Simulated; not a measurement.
# Ni2Ag2O4, r2SCAN: a self-consistent calculation at fixed positions

Program: an electronic-structure code (development build), plane waves with its own PAW datasets. The cell is strained, with displaced atoms. It was generated, and needn't be a real material.

## Input

Lengths are in Å, energies in eV and positions fractional. Keys for the starting density, mixing and convergence are left out.

```yaml
crystal:
  lattice:
    - [4.363301, 2.455752, 0.037864]
    - [-1.461733, 2.468395, -0.028843]
    - [1.523924, 0.789318, 6.214078]
  atoms:
    - { symbol: Ni, position: [0.990375, 0.53893, 0.487942] }
    - { symbol: Ni, position: [0.497387, 0.971107, 0.496282] }
    - { symbol: Ag, position: [0.027795, 0.053949, 0.957828] }
    - { symbol: Ag, position: [0.505077, 0.511192, 0.998032] }
    - { symbol: O, position: [0.406114, 0.524255, 0.342796] }
    - { symbol: O, position: [0.861284, 0.012896, 0.350789] }
    - { symbol: O, position: [0.121706, 0.993777, 0.642336] }
    - { symbol: O, position: [0.607647, 0.550586, 0.675356] }
kpoints:
  mp_grid: { grid: [4, 6, 3], shift: [0.5, 0.5, 0.0] }
magnetization:
  spin_polarized: false
scf:
  occupations: { method: fermi_dirac }
  lower_state_search: "off"
hamiltonian:
  pseudopotentials: { kind: paw }
  xc: r2scan
basis:
  ecutwfc: 500
```

## Result

- Free energy: -29167.2152 eV per cell, -3645.9019 eV per atom (its zero depends on the PAW datasets)
- Energy extrapolated to zero smearing: -29167.1265 eV per cell
- Valence electrons: 98
- k-points at the start of the run: 36
- Spin: not polarised

Electrons near each atom are the smooth valence density's integral over a sphere (radii in Å: Ni 1.38, Ag 1.40, O 0.95). The spheres may overlap, only waves up to 11 Å⁻¹ are summed, and the values aren't ionic charges.

| Atom | Electrons |
|---|---|
| Ni 1 | 18.55 |
| Ni 2 | 19.12 |
| Ag 3 | 18.19 |
| Ag 4 | 18.21 |
| O 5 | 5.74 |
| O 6 | 5.72 |
| O 7 | 5.77 |
| O 8 | 5.69 |

Long-wave Fourier components of the smooth valence density, as its integral over the cell times exp(-iG·r), in electrons:

| h k l | d, Å | Re | Im |
|---|---|---|---|
| 0 0 1 | 6.200 | -12.1 | 3.20 |
| 1 0 0 | 4.816 | -1.57 | -0.79 |
| 1 0 1 | 4.435 | 0.64 | 0.43 |
| 1 0 -1 | 3.382 | -2.05 | -5.26 |
| 0 0 2 | 3.100 | 44.4 | 9.96 |
| 1 0 2 | 3.007 | -0.79 | 4.41 |
| 0 1 0 | 2.868 | -0.26 | 4.21 |
| 0 1 -1 | 2.622 | -2.38 | -12.1 |
| 0 1 1 | 2.584 | -1.81 | -5.79 |
| 2 0 1 | 2.485 | 8.81 | -4.45 |
| 1 -1 0 | 2.481 | 9.01 | 2.12 |
| 1 1 0 | 2.447 | 7.03 | -7.80 |
| 1 -1 1 | 2.440 | 45.1 | 7.90 |
| 2 0 0 | 2.408 | 45.7 | -2.64 |

This state isn't known to be the ground state.
